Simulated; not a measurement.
# LuN, r2SCAN: a self-consistent calculation at fixed positions

Program: an electronic-structure code (development build), plane waves with its own PAW datasets. The cell is a known structure type with other elements put in, at an estimated volume. It was generated, and needn't be a real material.

## Input

Lengths are in Å, energies in eV and positions fractional. Keys for the starting density, mixing and convergence are left out.

```yaml
crystal:
  lattice:
    - [0.0, 2.365833, 2.365833]
    - [2.365833, 0.0, 2.365833]
    - [2.365833, 2.365833, 0.0]
  atoms:
    - { symbol: Lu, position: [0.0, 0.0, 0.0] }
    - { symbol: "N", position: [0.5, 0.5, 0.5] }
kpoints:
  mp_grid: { grid: [7, 7, 7], shift: [0.0, 0.0, 0.0] }
magnetization:
  spin_polarized: false
scf:
  occupations: { method: fermi_dirac }
  lower_state_search: "off"
hamiltonian:
  pseudopotentials: { kind: paw }
  xc: r2scan
basis:
  ecutwfc: 500
```

## Result

- Free energy: -15132.6669 eV per cell, -7566.3335 eV per atom (its zero depends on the PAW datasets)
- Energy extrapolated to zero smearing: -15132.6656 eV per cell
- Valence electrons: 30
- k-points at the start of the run: 20
- Spin: not polarised

Electrons near each atom are the smooth valence density's integral over a sphere (radii in Å: Lu 1.40, N 1.02). The spheres may overlap, only waves up to 11 Å⁻¹ are summed, and the values aren't ionic charges.

| Atom | Electrons |
|---|---|
| Lu 1 | 23.15 |
| N 2 | 4.94 |

Long-wave Fourier components of the smooth valence density, as its integral over the cell times exp(-iG·r), in electrons:

| h k l | d, Å | Re | Im |
|---|---|---|---|
| 0 0 1 | 2.732 | 13.0 | 0.00 |
| 0 1 0 | 2.732 | 13.0 | 0.00 |
| 1 0 0 | 2.732 | 13.0 | 0.00 |
| 1 1 1 | 2.732 | 13.0 | 0.00 |
| 0 1 1 | 2.366 | 17.4 | 0.00 |
| 1 0 1 | 2.366 | 17.4 | 0.00 |
| 1 1 0 | 2.366 | 17.4 | 0.00 |
| 0 1 -1 | 1.673 | 11.5 | 0.00 |
| 1 0 -1 | 1.673 | 11.5 | 0.00 |
| 1 1 2 | 1.673 | 11.5 | 0.00 |
| 1 -1 0 | 1.673 | 11.5 | 0.00 |
| 1 2 1 | 1.673 | 11.5 | 0.00 |
| 2 1 1 | 1.673 | 11.5 | 0.00 |
| 0 1 2 | 1.427 | 7.03 | 0.00 |

This state isn't known to be the ground state.
